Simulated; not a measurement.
# N2CH4, BLYP: a self-consistent calculation at fixed positions

Program: an electronic-structure code (development build), plane waves with its own PAW datasets. The system is an isolated atom, molecule or cluster in a periodic box.

## Input

Lengths are in Å, energies in eV and positions fractional. Keys for the starting density, mixing and convergence are left out.

```yaml
crystal:
  lattice:
    - [13.605109, 0.0, 0.0]
    - [0.0, 14.719815, 0.0]
    - [0.0, 0.0, 12.883514]
  atoms:
    - { symbol: "N", position: [0.459775777, 0.432108509, 0.531966677] }
    - { symbol: "N", position: [0.449599584, 0.502873995, 0.484122084] }
    - { symbol: C, position: [0.520946611, 0.579095979, 0.501724917] }
    - { symbol: H, position: [0.41019721, 0.379133696, 0.516654459] }
    - { symbol: H, position: [0.48949987, 0.618369747, 0.566827965] }
    - { symbol: H, position: [0.525340236, 0.620866304, 0.433172035] }
    - { symbol: H, position: [0.58980279, 0.554729751, 0.522418776] }
kpoints:
  mp_grid: { grid: [1, 1, 1], shift: [0.0, 0.0, 0.0] }
magnetization:
  spin_polarized: false
scf:
  occupations: { method: fermi_dirac }
  lower_state_search: "off"
hamiltonian:
  pseudopotentials: { kind: paw }
  xc: blyp
basis:
  ecutwfc: 420
```

## Result

- Free energy: -1085.1017 eV per cell, -155.0145 eV per atom (its zero depends on the PAW datasets)
- Energy extrapolated to zero smearing: -1085.1017 eV per cell
- Valence electrons: 18
- k-points at the start of the run: 1
- Spin: not polarised

Electrons near each atom are the smooth valence density's integral over a sphere (radii in Å: N 1.02, C 1.06, H 0.66). The spheres may overlap, only waves up to 11 Å⁻¹ are summed, and the values aren't ionic charges.

| Atom | Electrons |
|---|---|
| N 1 | 5.53 |
| N 2 | 5.52 |
| C 3 | 4.68 |
| H 4 | 0.91 |
| H 5 | 0.85 |
| H 6 | 0.89 |
| H 7 | 0.95 |

Long-wave Fourier components of the smooth valence density, as its integral over the cell times exp(-iG·r), in electrons:

| h k l | d, Å | Re | Im |
|---|---|---|---|
| 0 1 0 | 14.720 | -15.9 | 0.87 |
| 1 0 0 | 13.605 | -16.8 | -2.15 |
| 0 0 1 | 12.883 | -17.2 | 0.77 |
| 1 1 0 | 9.991 | 13.7 | 1.10 |
| 1 -1 0 | 9.991 | 16.1 | 2.92 |
| 0 1 1 | 9.695 | 15.7 | -1.42 |
| 0 1 -1 | 9.695 | 14.8 | -0.16 |
| 1 0 1 | 9.355 | 16.2 | 1.34 |
| 1 0 -1 | 9.355 | 16.0 | 2.81 |
| 1 1 1 | 7.895 | -13.6 | -0.61 |
| 1 1 -1 | 7.895 | -12.6 | -1.60 |
| 1 -1 1 | 7.895 | -15.0 | -2.06 |
| 1 -1 -1 | 7.895 | -15.8 | -3.47 |
| 0 2 0 | 7.360 | 10.7 | -1.16 |

This state isn't known to be the ground state.
